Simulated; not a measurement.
# PtCu3, a composed functional: a self-consistent calculation at fixed positions

Program: an electronic-structure code (development build), plane waves with its own PAW datasets. The cell is strained, with displaced atoms. It was generated, and needn't be a real material.

## Input

Lengths are in Å, energies in eV and positions fractional. Keys for the starting density, mixing and convergence are left out.

```yaml
crystal:
  lattice:
    - [3.637918, -0.002614, -0.002021]
    - [-0.002614, 3.641401, 0.006599]
    - [-0.002021, 0.006599, 3.632206]
  atoms:
    - { symbol: Pt, position: [0.004647, 0.019845, 0.975287] }
    - { symbol: Cu, position: [0.024874, 0.500442, 0.491621] }
    - { symbol: Cu, position: [0.552491, 0.032716, 0.458817] }
    - { symbol: Cu, position: [0.471689, 0.492268, 0.037431] }
kpoints:
  mp_grid: { grid: [5, 5, 5], shift: [0.0, 0.5, 0.5] }
magnetization:
  spin_polarized: false
scf:
  occupations: { method: cold, width: 0.0696 }
  lower_state_search: "off"
hamiltonian:
  pseudopotentials: { kind: paw }
  xc: { exchange: r2scan, correlation: pbe }
basis:
  ecutwfc: 500
```

## Result

- Free energy: -32426.9768 eV per cell, -8106.7442 eV per atom (its zero depends on the PAW datasets)
- Energy extrapolated to zero smearing: -32426.9760 eV per cell
- Valence electrons: 75
- k-points at the start of the run: 63
- Spin: not polarised

Electrons near each atom are the smooth valence density's integral over a sphere (radii in Å: Pt 1.40, Cu 1.40). The spheres may overlap, only waves up to 11 Å⁻¹ are summed, and the values aren't ionic charges.

| Atom | Electrons |
|---|---|
| Pt 1 | 17.38 |
| Cu 2 | 18.97 |
| Cu 3 | 18.98 |
| Cu 4 | 18.97 |

Long-wave Fourier components of the smooth valence density, as its integral over the cell times exp(-iG·r), in electrons:

| h k l | d, Å | Re | Im |
|---|---|---|---|
| 0 1 0 | 3.641 | -3.46 | -5.53 |
| 1 0 0 | 3.638 | -2.13 | -0.51 |
| 0 0 1 | 3.632 | -3.09 | -6.58 |
| 0 1 1 | 2.576 | -4.03 | 2.75 |
| 1 -1 0 | 2.575 | -4.13 | 6.38 |
| 1 0 -1 | 2.572 | -5.25 | -11.8 |
| 1 1 0 | 2.572 | -2.64 | 10.7 |
| 1 0 1 | 2.569 | -4.27 | 2.38 |
| 0 1 -1 | 2.567 | -2.67 | -1.04 |
| 1 -1 -1 | 2.104 | 40.6 | -3.04 |
| 1 1 1 | 2.101 | 41.9 | -4.58 |
| 1 -1 1 | 2.098 | 41.9 | 0.86 |
| 1 1 -1 | 2.097 | 37.0 | -7.74 |
| 0 2 0 | 1.821 | 35.8 | -4.56 |

This state isn't known to be the ground state.
